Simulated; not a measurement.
# Zn2Mn4As8, PBE: a self-consistent calculation at fixed positions

Program: an electronic-structure code (development build), plane waves with its own PAW datasets. The cell is a known structure type with other elements put in, then strained and with its atoms displaced. It was generated, and needn't be a real material.

## Input

Lengths are in Å, energies in eV and positions fractional. Keys for the starting density, mixing and convergence are left out.

```yaml
crystal:
  lattice:
    - [0.106436, 6.996879, -0.066898]
    - [6.705695, 0.106436, 0.117403]
    - [3.311314, 3.605648, -5.890648]
  atoms:
    - { symbol: Zn, position: [0.036999, 0.027266, 0.989279] }
    - { symbol: Zn, position: [0.741567, 0.264807, 0.443772] }
    - { symbol: Mn, position: [0.928371, 0.638152, 0.701922] }
    - { symbol: Mn, position: [0.368484, 0.632459, 0.263335] }
    - { symbol: Mn, position: [0.382642, 0.620075, 0.767859] }
    - { symbol: Mn, position: [0.374525, 0.153521, 0.248418] }
    - { symbol: As, position: [0.610945, 0.42951, 0.218986] }
    - { symbol: As, position: [0.15747, 0.448172, 0.706768] }
    - { symbol: As, position: [0.117629, 0.356916, 0.303482] }
    - { symbol: As, position: [0.113985, 0.892218, 0.717678] }
    - { symbol: As, position: [0.138125, 0.847836, 0.282832] }
    - { symbol: As, position: [0.610501, 0.362889, 0.762976] }
    - { symbol: As, position: [0.608923, 0.817659, 0.31682] }
    - { symbol: As, position: [0.591473, 0.777234, 0.801939] }
kpoints:
  mp_grid: { grid: [3, 3, 3], shift: [0.0, 0.0, 0.5] }
magnetization:
  spin_polarized: false
scf:
  occupations: { method: fermi_dirac }
  lower_state_search: "off"
hamiltonian:
  pseudopotentials: { kind: paw }
  xc: pbe
basis:
  ecutwfc: 420
```

## Result

- Free energy: -61075.6169 eV per cell, -4362.5441 eV per atom (its zero depends on the PAW datasets)
- Energy extrapolated to zero smearing: -61075.3225 eV per cell
- Valence electrons: 204
- k-points at the start of the run: 14
- Spin: not polarised

Electrons near each atom are the smooth valence density's integral over a sphere (radii in Å: Zn 1.40, Mn 1.40, As 1.40). The spheres may overlap, only waves up to 11 Å⁻¹ are summed, and the values aren't ionic charges.

| Atom | Electrons |
|---|---|
| Zn 1 | 11.23 |
| Zn 2 | 11.51 |
| Mn 3 | 15.18 |
| Mn 4 | 15.24 |
| Mn 5 | 15.15 |
| Mn 6 | 14.58 |
| As 7 | 14.42 |
| As 8 | 14.52 |
| As 9 | 14.22 |
| As 10 | 14.09 |
| As 11 | 14.31 |
| As 12 | 14.02 |
| As 13 | 13.93 |
| As 14 | 14.40 |

Long-wave Fourier components of the smooth valence density, as its integral over the cell times exp(-iG·r), in electrons:

| h k l | d, Å | Re | Im |
|---|---|---|---|
| 1 0 1 | 6.072 | -15.0 | 15.6 |
| 1 0 0 | 5.969 | -12.8 | -20.8 |
| 0 1 0 | 5.917 | -26.2 | 19.9 |
| 0 0 1 | 5.912 | -13.7 | -2.67 |
| 0 1 1 | 5.747 | -12.0 | -13.8 |
| 1 1 1 | 4.916 | -1.39 | -4.53 |
| 1 -1 0 | 4.764 | 9.41 | -1.71 |
| 1 1 0 | 3.801 | 26.2 | -6.23 |
| 1 -1 1 | 3.779 | 21.5 | -2.78 |
| 1 1 2 | 3.760 | 15.4 | -2.77 |
| 1 -1 -1 | 3.643 | 20.1 | -1.07 |
| 2 0 1 | 3.497 | 18.6 | 16.6 |
| 1 0 2 | 3.463 | 20.4 | 13.0 |
| 0 1 -1 | 3.449 | 29.9 | 16.9 |

This state isn't known to be the ground state.
